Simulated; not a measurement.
# SnMnNi2, r2SCAN: a self-consistent calculation at fixed positions

Program: an electronic-structure code (development build), plane waves with its own PAW datasets. The cell is a known structure type with other elements put in, then strained and with its atoms displaced. It was generated, and needn't be a real material.

## Input

Lengths are in Å, energies in eV and positions fractional. Keys for the starting density, mixing and convergence are left out.

```yaml
crystal:
  lattice:
    - [0.002109, 3.140271, 3.209646]
    - [2.84916, 0.037447, 3.174307]
    - [2.732694, 2.988466, 0.153914]
  atoms:
    - { symbol: Sn, position: [0.500865, 0.488973, 0.506679] }
    - { symbol: Mn, position: [0.00187, 0.992064, 0.991229] }
    - { symbol: Ni, position: [0.247297, 0.262903, 0.237409] }
    - { symbol: Ni, position: [0.748349, 0.766537, 0.764506] }
kpoints:
  mp_grid: { grid: [5, 5, 6], shift: [0.5, 0.5, 0.5] }
magnetization:
  spin_polarized: false
scf:
  occupations: { method: fermi_dirac }
  lower_state_search: "off"
hamiltonian:
  pseudopotentials: { kind: paw }
  xc: r2scan
basis:
  ecutwfc: 500
```

## Result

- Free energy: -21631.6816 eV per cell, -5407.9204 eV per atom (its zero depends on the PAW datasets)
- Energy extrapolated to zero smearing: -21631.5553 eV per cell
- Valence electrons: 65
- k-points at the start of the run: 75
- Spin: not polarised

Electrons near each atom are the smooth valence density's integral over a sphere (radii in Å: Sn 1.40, Mn 1.40, Ni 1.38). The spheres may overlap, only waves up to 11 Å⁻¹ are summed, and the values aren't ionic charges.

| Atom | Electrons |
|---|---|
| Sn 1 | 12.63 |
| Mn 2 | 14.59 |
| Ni 3 | 17.94 |
| Ni 4 | 17.93 |

Long-wave Fourier components of the smooth valence density, as its integral over the cell times exp(-iG·r), in electrons:

| h k l | d, Å | Re | Im |
|---|---|---|---|
| 1 1 1 | 3.496 | -0.81 | 1.11 |
| 1 0 0 | 3.496 | 2.24 | -0.08 |
| 0 1 0 | 3.459 | 2.50 | -0.10 |
| 0 0 1 | 3.274 | 4.64 | 0.96 |
| 1 1 0 | 3.108 | -8.66 | 3.16 |
| 1 0 1 | 3.039 | -8.65 | -0.15 |
| 0 1 1 | 2.787 | -8.60 | 3.86 |
| 2 1 1 | 2.245 | 37.2 | -0.85 |
| 1 2 1 | 2.120 | 34.9 | -2.23 |
| 0 1 -1 | 2.108 | 35.1 | -1.31 |
| 1 -1 0 | 2.097 | 35.0 | 1.42 |
| 1 0 -1 | 2.033 | 34.0 | 0.10 |
| 1 1 2 | 2.013 | 33.3 | -0.88 |
| 2 2 1 | 1.899 | 4.43 | 0.15 |

This state isn't known to be the ground state.
